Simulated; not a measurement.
# F3KCo, a composed functional: a self-consistent calculation at fixed positions

Program: an electronic-structure code (development build), plane waves with its own PAW datasets. The cell is a known structure type with other elements put in, at an estimated volume. It was generated, and needn't be a real material.

## Input

Lengths are in Å, energies in eV and positions fractional. Keys for the starting density, mixing and convergence are left out.

```yaml
crystal:
  lattice:
    - [4.111814, 0.0, 0.0]
    - [0.0, 4.111814, 0.0]
    - [0.0, 0.0, 4.111814]
  atoms:
    - { symbol: F, position: [0.5, 0.0, 0.0] }
    - { symbol: F, position: [0.0, 0.5, 0.0] }
    - { symbol: F, position: [0.0, 0.0, 0.5] }
    - { symbol: K, position: [0.5, 0.5, 0.5] }
    - { symbol: Co, position: [0.0, 0.0, 0.0], spin: 3.0 }
kpoints:
  mp_grid: { grid: [5, 5, 5], shift: [0, 0, 0] }
magnetization:
  spin_polarized: true
scf:
  occupations: { method: fermi_dirac }
hamiltonian:
  pseudopotentials: { kind: paw }
  xc: { exchange: pbe, correlation: pbe, exx: { coeff: 0.348 } }
basis:
  ecutwfc: 420
```

## Result

- Free energy: -9093.5223 eV per cell, -1818.7045 eV per atom (its zero depends on the PAW datasets)
- Energy extrapolated to zero smearing: -9093.5223 eV per cell
- Valence electrons: 47
- k-points at the start of the run: 10
- Spin: collinear
- Total spin moment of the cell: about 3.0 μB

Electrons near each atom are the smooth valence density's integral over a sphere (radii in Å: F 0.96, K 1.40, Co 1.39). The spheres may overlap, only waves up to 11 Å⁻¹ are summed, and the values aren't ionic charges. The spin moments are the program's own, from other spheres that don't overlap.

| Atom | Electrons | Spin moment, μB |
|---|---|---|
| F 1 | 6.77 | 0.05 |
| F 2 | 6.77 | 0.05 |
| F 3 | 6.77 | 0.05 |
| K 4 | 7.80 | 0.00 |
| Co 5 | 16.27 | 2.70 |

Long-wave Fourier components of the smooth valence density, as its integral over the cell times exp(-iG·r), in electrons:

| h k l | d, Å | Re | Im |
|---|---|---|---|
| 0 0 1 | 4.112 | 13.9 | 0.00 |
| 0 1 0 | 4.112 | 13.9 | 0.00 |
| 1 0 0 | 4.112 | 13.9 | 0.00 |
| 0 1 1 | 2.908 | 11.7 | 0.00 |
| 0 1 -1 | 2.908 | 11.6 | 0.00 |
| 1 0 1 | 2.908 | 11.6 | 0.00 |
| 1 0 -1 | 2.908 | 11.7 | 0.00 |
| 1 1 0 | 2.908 | 11.6 | 0.00 |
| 1 -1 0 | 2.908 | 11.7 | 0.00 |
| 1 1 1 | 2.374 | -7.21 | 0.00 |
| 1 1 -1 | 2.374 | -7.21 | 0.00 |
| 1 -1 1 | 2.374 | -7.21 | 0.00 |
| 1 -1 -1 | 2.374 | -7.17 | 0.00 |
| 0 0 2 | 2.056 | 25.4 | 0.00 |

This state isn't known to be the ground state.
